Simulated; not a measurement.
# Na3Br3, PBE: a self-consistent calculation at fixed positions

Program: an electronic-structure code (development build), plane waves with its own PAW datasets. The cell is a known structure type with other elements put in, at an estimated volume. It was generated, and needn't be a real material.

## Input

Lengths are in Å, energies in eV and positions fractional. Keys for the starting density, mixing and convergence are left out.

```yaml
crystal:
  lattice:
    - [2.075131, 3.59425, 0.0]
    - [-4.150281, 0.0, 0.0]
    - [0.0, 0.0, 11.404719]
  atoms:
    - { symbol: Na, position: [0.00143, 0.99976, 0.43596] }
    - { symbol: Na, position: [0.00024, 0.00167, 0.76929] }
    - { symbol: Na, position: [0.99833, 0.99858, 0.10263] }
    - { symbol: Br, position: [0.66982, 0.33569, 0.60215] }
    - { symbol: Br, position: [0.66431, 0.33413, 0.93549] }
    - { symbol: Br, position: [0.66587, 0.33018, 0.26882] }
kpoints:
  mp_grid: { grid: [5, 5, 2], shift: [0.0, 0.0, 0.5] }
magnetization:
  spin_polarized: false
scf:
  occupations: { method: fermi_dirac }
  lower_state_search: "off"
hamiltonian:
  pseudopotentials: { kind: paw }
  xc: pbe
basis:
  ecutwfc: 420
```

## Result

- Free energy: -12817.8868 eV per cell, -2136.3145 eV per atom (its zero depends on the PAW datasets)
- Energy extrapolated to zero smearing: -12817.8868 eV per cell
- Valence electrons: 48
- k-points at the start of the run: 9
- Spin: not polarised

Electrons near each atom are the smooth valence density's integral over a sphere (radii in Å: Na 1.40, Br 1.40). The spheres may overlap, only waves up to 11 Å⁻¹ are summed, and the values aren't ionic charges.

| Atom | Electrons |
|---|---|
| Na 1 | 8.19 |
| Na 2 | 8.19 |
| Na 3 | 8.19 |
| Br 4 | 6.10 |
| Br 5 | 6.10 |
| Br 6 | 6.10 |

Long-wave Fourier components of the smooth valence density, as the integral over the cell of the density times exp(-iG·r), in electrons:

| h k l | d, Å | Re | Im |
|---|---|---|---|
| 0 0 3 | 3.802 | -3.34 | -8.45 |
| 0 1 0 | 3.594 | 15.5 | -10.1 |
| 1 0 0 | 3.594 | 15.5 | 10.1 |
| 1 -1 0 | 3.594 | 15.5 | -10.1 |
| 0 1 1 | 3.428 | 0.07 | -0.07 |
| 0 1 -1 | 3.428 | -0.04 | 0.12 |
| 1 0 1 | 3.428 | -0.08 | 0.10 |
| 1 0 -1 | 3.428 | -0.10 | 0.03 |
| 1 -1 1 | 3.428 | 0.03 | 0.10 |
| 1 -1 -1 | 3.428 | 0.12 | -0.02 |
| 0 1 2 | 3.041 | 0.02 | 0.17 |
| 0 1 -2 | 3.041 | -0.16 | 0.09 |
| 1 0 2 | 3.041 | 0.16 | -0.09 |
| 1 0 -2 | 3.041 | -0.16 | 0.07 |

This state isn't known to be the ground state.
